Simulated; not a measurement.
# DyRu2Si2, PBE: a self-consistent calculation at fixed positions

Program: an electronic-structure code (development build), plane waves with its own PAW datasets. The cell is strained, with displaced atoms. It was generated, and needn't be a real material.

## Input

Lengths are in Å, energies in eV and positions fractional. Keys for the starting density, mixing and convergence are left out.

```yaml
crystal:
  lattice:
    - [0.03128, 4.142122, -0.006454]
    - [4.15207, 0.03128, -0.002315]
    - [2.094308, 2.094043, -4.719363]
  atoms:
    - { symbol: Dy, position: [0.994294, 0.995918, 0.999368] }
    - { symbol: Ru, position: [0.763032, 0.228775, 0.519516] }
    - { symbol: Ru, position: [0.243946, 0.750063, 0.510888] }
    - { symbol: Si, position: [0.352705, 0.355785, 0.303576] }
    - { symbol: Si, position: [0.663119, 0.663606, 0.698109] }
kpoints:
  mp_grid: { grid: [5, 5, 4], shift: [0.5, 0.5, 0.0] }
magnetization:
  spin_polarized: false
scf:
  occupations: { method: fermi_dirac }
  lower_state_search: "off"
hamiltonian:
  pseudopotentials: { kind: paw }
  xc: pbe
basis:
  ecutwfc: 420
```

## Result

- Free energy: -23634.0162 eV per cell, -4726.8032 eV per atom (its zero depends on the PAW datasets)
- Energy extrapolated to zero smearing: -23633.6032 eV per cell
- Valence electrons: 60
- k-points at the start of the run: 51
- Spin: not polarised

Electrons near each atom are the smooth valence density's integral over a sphere (radii in Å: Dy 1.40, Ru 1.40, Si 1.40). The spheres may overlap, only waves up to 11 Å⁻¹ are summed, and the values aren't ionic charges.

| Atom | Electrons |
|---|---|
| Dy 1 | 17.90 |
| Ru 2 | 15.78 |
| Ru 3 | 15.77 |
| Si 4 | 4.17 |
| Si 5 | 4.48 |

Long-wave Fourier components of the smooth valence density, as its integral over the cell times exp(-iG·r), in electrons:

| h k l | d, Å | Re | Im |
|---|---|---|---|
| 0 0 1 | 4.715 | -11.2 | 2.56 |
| 0 1 1 | 3.801 | 11.5 | 0.61 |
| 0 1 0 | 3.798 | 14.1 | 0.62 |
| 1 0 1 | 3.796 | 10.4 | 0.94 |
| 1 0 0 | 3.788 | 14.0 | 0.61 |
| 1 1 1 | 2.954 | -4.57 | 1.54 |
| 1 -1 0 | 2.910 | -4.27 | 1.84 |
| 1 0 2 | 2.508 | 13.9 | 0.02 |
| 0 1 2 | 2.507 | 12.3 | 0.24 |
| 1 1 2 | 2.507 | 26.4 | -1.51 |
| 0 1 -1 | 2.505 | 10.6 | -0.07 |
| 1 1 0 | 2.500 | 26.4 | 1.45 |
| 1 0 -1 | 2.500 | 11.5 | 0.26 |
| 1 -1 1 | 2.478 | 25.8 | -2.72 |

This state isn't known to be the ground state.
